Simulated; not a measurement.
# S4K2Cr2, PBE with spin-orbit coupling: a self-consistent calculation at fixed positions

Program: an electronic-structure code (development build), plane waves with its own PAW datasets. The cell is strained, with displaced atoms. It was generated, and needn't be a real material.

## Input

Lengths are in Å, energies in eV and positions fractional. Keys for the starting density, mixing and convergence are left out.

```yaml
crystal:
  lattice:
    - [5.570251, 3.192184, 0.042736]
    - [-1.81769, 3.124529, 0.01424]
    - [1.884527, 1.112156, 7.309681]
  atoms:
    - { symbol: S, position: [0.20553, 0.493574, 0.831493] }
    - { symbol: S, position: [0.68861, 0.964045, 0.834243] }
    - { symbol: S, position: [0.294639, 0.00616, 0.173037] }
    - { symbol: S, position: [0.738351, 0.499703, 0.173652] }
    - { symbol: K, position: [0.97802, 0.503736, 0.525547] }
    - { symbol: K, position: [0.507883, 0.044818, 0.505063] }
    - { symbol: Cr, position: [0.026336, 0.989328, 0.996233], spin: 3, spin_axis: [0.24698, 0.14576, 0.95799] }
    - { symbol: Cr, position: [0.503609, 0.459581, 0.985755], spin: 3, spin_axis: [0.24698, 0.14576, 0.95799] }
kpoints:
  mp_grid: { grid: [3, 5, 3], shift: [0.5, 0.5, 0.0] }
magnetization:
  noncollinear: true
  spin_orbit: true
scf:
  occupations: { method: fermi_dirac }
hamiltonian:
  pseudopotentials: { kind: paw_fr }
  xc: pbe
basis:
  ecutwfc: 420
```

## Result

- Free energy: -13446.2541 eV per cell, -1680.7818 eV per atom (its zero depends on the PAW datasets)
- Energy extrapolated to zero smearing: -13446.2502 eV per cell
- Valence electrons: 70
- k-points at the start of the run: 45
- Spin: spinor wavefunctions
- Total spin moment of the cell: about (1.5, 0.9, 5.8) μB

Electrons near each atom are the smooth valence density's integral over a sphere (radii in Å: S 1.32, K 1.40, Cr 1.40). The spheres may overlap, only waves up to 11 Å⁻¹ are summed, and the values aren't ionic charges. The spin moments are the program's own, under a smooth weight round each atom that overlaps its neighbours', so an atom can show some of a neighbour's spin and they needn't add up to the total.

| Atom | Electrons | Spin moment (x, y, z), μB |
|---|---|---|
| S 1 | 5.48 | 0.01, 0.01, 0.05 |
| S 2 | 5.48 | 0.01, 0.01, 0.04 |
| S 3 | 5.38 | 0.00, 0.00, 0.01 |
| S 4 | 5.33 | 0.00, 0.00, -0.02 |
| K 5 | 7.86 | 0.00, 0.00, 0.00 |
| K 6 | 7.88 | 0.00, 0.00, 0.00 |
| Cr 7 | 13.20 | 0.68, 0.40, 2.63 |
| Cr 8 | 13.56 | 0.63, 0.37, 2.44 |

Long-wave Fourier components of the smooth valence density, as its integral over the cell times exp(-iG·r), in electrons:

| h k l | d, Å | Re | Im |
|---|---|---|---|
| 0 0 1 | 7.295 | 20.3 | 2.73 |
| 1 0 0 | 6.138 | -2.52 | -0.31 |
| 1 0 1 | 5.569 | -0.80 | -1.82 |
| 1 0 -1 | 4.137 | -0.97 | -3.68 |
| 0 0 2 | 3.647 | 24.2 | 0.42 |
| 1 0 2 | 3.639 | 0.96 | -2.56 |
| 0 1 0 | 3.615 | -0.01 | -2.93 |
| 0 1 1 | 3.249 | 0.09 | -1.58 |
| 0 1 -1 | 3.229 | 0.82 | 1.16 |
| 2 0 1 | 3.182 | 7.68 | -2.89 |
| 1 -1 0 | 3.126 | 6.65 | -6.87 |
| 1 1 0 | 3.103 | 5.48 | 1.89 |
| 2 0 0 | 3.069 | 19.0 | -5.03 |
| 1 -1 1 | 3.034 | 18.4 | -3.09 |

This state isn't known to be the ground state.
